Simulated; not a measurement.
# C6N2Br2, r2SCAN: a self-consistent calculation at fixed positions

Program: an electronic-structure code (development build), plane waves with its own PAW datasets. The cell is disordered. It was generated, and needn't be a real material.

## Input

Lengths are in Å, energies in eV and positions fractional. Keys for the starting density, mixing and convergence are left out.

```yaml
crystal:
  lattice:
    - [6.879148, 0.559675, -0.466814]
    - [-0.719894, 2.901825, 5.003794]
    - [0.021826, -6.156914, 0.226022]
  atoms:
    - { symbol: C, position: [0.216158, 0.660353, 0.578746] }
    - { symbol: C, position: [0.434019, 0.813477, 0.124503] }
    - { symbol: C, position: [0.53418, 0.499527, 0.690706] }
    - { symbol: C, position: [0.889804, 0.258463, 0.862607] }
    - { symbol: C, position: [0.20666, 0.08023, 0.443083] }
    - { symbol: C, position: [0.902263, 0.74246, 0.92401] }
    - { symbol: "N", position: [0.52298, 0.031886, 0.660405] }
    - { symbol: "N", position: [0.876083, 0.181568, 0.31359] }
    - { symbol: Br, position: [0.773966, 0.675881, 0.352323] }
    - { symbol: Br, position: [0.301438, 0.272581, 0.078032] }
kpoints:
  mp_grid: { grid: [3, 4, 4], shift: [0.5, 0.5, 0.5] }
magnetization:
  spin_polarized: false
scf:
  occupations: { method: fermi_dirac }
  lower_state_search: "off"
hamiltonian:
  pseudopotentials: { kind: paw }
  xc: r2scan
basis:
  ecutwfc: 500
```

## Result

- Free energy: -7813.2305 eV per cell, -781.3230 eV per atom (its zero depends on the PAW datasets)
- Energy extrapolated to zero smearing: -7813.0668 eV per cell
- Valence electrons: 48
- k-points at the start of the run: 24
- Spin: not polarised

Electrons near each atom are the smooth valence density's integral over a sphere (radii in Å: C 1.06, N 1.02, Br 1.40). The spheres may overlap, only waves up to 11 Å⁻¹ are summed, and the values aren't ionic charges.

| Atom | Electrons |
|---|---|
| C 1 | 2.76 |
| C 2 | 2.77 |
| C 3 | 2.79 |
| C 4 | 2.75 |
| C 5 | 2.77 |
| C 6 | 2.78 |
| N 7 | 4.06 |
| N 8 | 4.05 |
| Br 9 | 5.74 |
| Br 10 | 5.77 |

Long-wave Fourier components of the smooth valence density, as its integral over the cell times exp(-iG·r), in electrons:

| h k l | d, Å | Re | Im |
|---|---|---|---|
| 1 0 0 | 6.754 | -1.67 | 0.98 |
| 0 0 1 | 5.374 | -2.32 | -1.98 |
| 0 1 -1 | 5.119 | -1.08 | -1.65 |
| 0 1 0 | 5.050 | 1.85 | -1.29 |
| 1 0 -1 | 4.593 | 0.24 | 2.68 |
| 1 -1 0 | 4.503 | 2.48 | 0.10 |
| 1 -1 1 | 4.173 | 4.01 | -4.32 |
| 1 1 -1 | 3.992 | 2.19 | -0.57 |
| 1 0 1 | 3.902 | 1.27 | -4.76 |
| 1 1 0 | 3.703 | -3.34 | -3.25 |
| 2 0 0 | 3.377 | -1.69 | 8.49 |
| 2 -1 0 | 3.112 | 0.13 | 0.56 |
| 2 0 -1 | 3.100 | -2.32 | -0.62 |
| 0 1 -2 | 3.066 | -0.85 | 1.96 |

This state isn't known to be the ground state.
